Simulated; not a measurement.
# ErSi2Ru2, PBE: a self-consistent calculation at fixed positions

Program: an electronic-structure code (development build), plane waves with its own PAW datasets. The cell is a known structure type with other elements put in, then strained and with its atoms displaced. It was generated, and needn't be a real material.

## Input

Lengths are in Å, energies in eV and positions fractional. Keys for the starting density, mixing and convergence are left out.

```yaml
crystal:
  lattice:
    - [-0.011329, 4.158305, -0.058425]
    - [4.146887, -0.011329, -0.059129]
    - [2.136928, 2.141814, -4.959195]
  atoms:
    - { symbol: Er, position: [0.046838, 0.968473, 0.989137] }
    - { symbol: Si, position: [0.357255, 0.369363, 0.261186] }
    - { symbol: Si, position: [0.649941, 0.616368, 0.744658] }
    - { symbol: Ru, position: [0.757574, 0.266505, 0.482434] }
    - { symbol: Ru, position: [0.250115, 0.713931, 0.547221] }
kpoints:
  mp_grid: { grid: [5, 5, 4], shift: [0.0, 0.5, 0.5] }
magnetization:
  spin_polarized: false
scf:
  occupations: { method: fermi_dirac }
  lower_state_search: "off"
hamiltonian:
  pseudopotentials: { kind: paw }
  xc: pbe
basis:
  ecutwfc: 420
```

## Result

- Free energy: -25118.6063 eV per cell, -5023.7213 eV per atom (its zero depends on the PAW datasets)
- Energy extrapolated to zero smearing: -25118.2936 eV per cell
- Valence electrons: 62
- k-points at the start of the run: 50
- Spin: not polarised

Electrons near each atom are the smooth valence density's integral over a sphere (radii in Å: Er 1.40, Si 1.40, Ru 1.40). The spheres may overlap, only waves up to 11 Å⁻¹ are summed, and the values aren't ionic charges.

| Atom | Electrons |
|---|---|
| Er 1 | 20.00 |
| Si 2 | 3.84 |
| Si 3 | 4.03 |
| Ru 4 | 15.44 |
| Ru 5 | 15.45 |

Long-wave Fourier components of the smooth valence density, as its integral over the cell times exp(-iG·r), in electrons:

| h k l | d, Å | Re | Im |
|---|---|---|---|
| 0 0 1 | 4.897 | -7.62 | 3.67 |
| 1 0 1 | 3.866 | 17.6 | -4.15 |
| 0 1 1 | 3.857 | 12.7 | 4.38 |
| 1 0 0 | 3.789 | 14.3 | -4.79 |
| 0 1 0 | 3.779 | 9.79 | 2.93 |
| 1 -1 0 | 2.944 | -4.10 | -5.33 |
| 1 1 1 | 2.927 | -2.58 | 0.68 |
| 1 0 2 | 2.603 | 7.80 | -0.81 |
| 0 1 2 | 2.601 | 17.4 | 3.81 |
| 1 1 2 | 2.558 | 28.7 | -1.87 |
| 1 0 -1 | 2.533 | 9.36 | -4.81 |
| 0 1 -1 | 2.530 | 19.4 | 2.62 |
| 1 -1 -1 | 2.524 | 26.6 | -6.68 |
| 1 -1 1 | 2.523 | 26.6 | -7.97 |

This state isn't known to be the ground state.
